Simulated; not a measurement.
# TiO2Au2, HSE06: a self-consistent calculation at fixed positions

Program: an electronic-structure code (development build), plane waves with its own PAW datasets. The cell is a known structure type with other elements put in, at an estimated volume. It was generated, and needn't be a real material.

## Input

Lengths are in Å, energies in eV and positions fractional. Keys for the starting density, mixing and convergence are left out.

```yaml
crystal:
  lattice:
    - [0.0, 2.943565, 0.0]
    - [4.4576029, 0.0, 0.0]
    - [2.22880096, 1.4717825, -4.84277614]
  atoms:
    - { symbol: Ti, position: [0.0, 0.0, 0.0], spin: 1.0 }
    - { symbol: O, position: [0.3627, 0.8627, 0.2746], spin: 0.0 }
    - { symbol: O, position: [0.6373, 0.1373, 0.7254], spin: 0.0 }
    - { symbol: Au, position: [0.35758, 0.35758, 0.28484], spin: 0.0 }
    - { symbol: Au, position: [0.64242, 0.64242, 0.71516], spin: 0.0 }
kpoints:
  mp_grid: { grid: [4, 3, 2], shift: [0, 0, 0] }
magnetization:
  spin_polarized: true
scf:
  occupations: { method: methfessel_paxton, width: 0.0876 }
hamiltonian:
  pseudopotentials: { kind: paw }
  xc: hse06
basis:
  ecutwfc: 420
```

## Result

The hybrid ran on the mesh above. Its free energy and density were then corrected to a 6×5×4 mesh, by adding the change that a PBE run showed between the two meshes.

- Free energy: -29936.9709 eV per cell, -5987.3942 eV per atom (its zero depends on the PAW datasets)
- Valence electrons: 62
- k-points at the start of the run: 14
- Spin: collinear, with every site's spin moment under 0.01 μB

Electrons near each atom are the smooth valence density's integral over a sphere (radii in Å: Ti 1.40, O 0.95, Au 1.40). The spheres may overlap, only waves up to 11 Å⁻¹ are summed, and the values aren't ionic charges.

| Atom | Electrons |
|---|---|
| Ti 1 | 11.47 |
| O 2 | 5.74 |
| O 3 | 5.74 |
| Au 4 | 17.90 |
| Au 5 | 17.90 |

Long-wave Fourier components of the smooth valence density, as its integral over the cell times exp(-iG·r), in electrons:

| h k l | d, Å | Re | Im |
|---|---|---|---|
| 0 0 1 | 4.843 | 1.21 | 0.00 |
| 0 1 0 | 4.049 | -2.78 | 0.00 |
| 0 1 1 | 4.049 | -2.78 | 0.00 |
| 1 0 0 | 2.816 | -12.6 | 0.00 |
| 1 0 1 | 2.816 | -12.5 | 0.00 |
| 0 1 2 | 2.615 | 17.9 | 0.00 |
| 0 1 -1 | 2.615 | 17.9 | 0.00 |
| 1 1 1 | 2.456 | 17.4 | 0.00 |
| 1 -1 0 | 2.456 | 17.4 | 0.00 |
| 0 0 2 | 2.421 | -18.2 | 0.00 |
| 0 2 1 | 2.229 | 29.4 | 0.00 |
| 1 1 0 | 2.191 | 2.80 | 0.00 |
| 1 1 2 | 2.191 | 2.80 | 0.00 |
| 1 -1 1 | 2.191 | 2.80 | 0.00 |

This state isn't known to be the ground state. A hybrid can settle in a wrong state on a partly filled d or f shell, so these values are doubtful.
